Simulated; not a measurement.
# Lu2As2F8, PBE: a self-consistent calculation at fixed positions

Program: an electronic-structure code (development build), plane waves with its own PAW datasets. The cell is a known structure type with other elements put in, then strained and with its atoms displaced. It was generated, and needn't be a real material.

## Input

Lengths are in Å, energies in eV and positions fractional. Keys for the starting density, mixing and convergence are left out.

```yaml
crystal:
  lattice:
    - [-3.683259, 3.667519, 3.305206]
    - [3.651975, -3.654603, 3.25588]
    - [3.649434, 3.620778, -3.290792]
  atoms:
    - { symbol: Lu, position: [0.876519, 0.116816, 0.758997] }
    - { symbol: Lu, position: [0.091503, 0.835808, 0.240225] }
    - { symbol: As, position: [0.635914, 0.416916, 0.267216] }
    - { symbol: As, position: [0.367886, 0.618096, 0.734118] }
    - { symbol: F, position: [0.629408, 0.198427, 0.452461] }
    - { symbol: F, position: [0.181417, 0.285785, 0.566134] }
    - { symbol: F, position: [0.255813, 0.157907, 0.050406] }
    - { symbol: F, position: [0.197531, 0.65666, 0.934366] }
    - { symbol: F, position: [0.380095, 0.808774, 0.562133] }
    - { symbol: F, position: [0.799909, 0.338655, 0.059772] }
    - { symbol: F, position: [0.755045, 0.820412, 0.918268] }
    - { symbol: F, position: [0.830454, 0.748846, 0.409292] }
kpoints:
  mp_grid: { grid: [4, 4, 4], shift: [0.5, 0.0, 0.5] }
magnetization:
  spin_polarized: false
scf:
  occupations: { method: fermi_dirac }
  lower_state_search: "off"
hamiltonian:
  pseudopotentials: { kind: paw }
  xc: pbe
basis:
  ecutwfc: 420
```

## Result

- Free energy: -45639.0509 eV per cell, -3803.2542 eV per atom (its zero depends on the PAW datasets)
- Energy extrapolated to zero smearing: -45638.9787 eV per cell
- Valence electrons: 136
- k-points at the start of the run: 32
- Spin: not polarised

Electrons near each atom are the smooth valence density's integral over a sphere (radii in Å: Lu 1.40, As 1.40, F 0.96). The spheres may overlap, only waves up to 11 Å⁻¹ are summed, and the values aren't ionic charges.

| Atom | Electrons |
|---|---|
| Lu 1 | 22.77 |
| Lu 2 | 22.83 |
| As 3 | 15.67 |
| As 4 | 16.04 |
| F 5 | 6.73 |
| F 6 | 6.90 |
| F 7 | 6.77 |
| F 8 | 6.77 |
| F 9 | 6.82 |
| F 10 | 6.77 |
| F 11 | 6.79 |
| F 12 | 6.98 |

Long-wave Fourier components of the smooth valence density, as its integral over the cell times exp(-iG·r), in electrons:

| h k l | d, Å | Re | Im |
|---|---|---|---|
| 1 -1 0 | 5.182 | 0.73 | -0.12 |
| 0 0 1 | 5.134 | 0.18 | 0.96 |
| 1 0 -1 | 4.903 | 10.5 | 3.37 |
| 1 0 0 | 4.886 | 16.4 | 3.68 |
| 0 1 -1 | 4.867 | -10.4 | -5.70 |
| 0 1 0 | 4.857 | 8.16 | 6.43 |
| 1 -1 -1 | 3.651 | 67.6 | -1.26 |
| 1 -1 1 | 3.644 | -67.2 | -2.64 |
| 1 1 -1 | 3.280 | -0.46 | -2.69 |
| 2 -1 -1 | 2.943 | -6.77 | 0.45 |
| 2 -1 0 | 2.938 | 5.54 | 0.63 |
| 1 0 -2 | 2.921 | 4.19 | -6.01 |
| 1 -2 1 | 2.919 | 5.13 | 7.68 |
| 1 -2 0 | 2.919 | -4.57 | 4.27 |

This state isn't known to be the ground state.
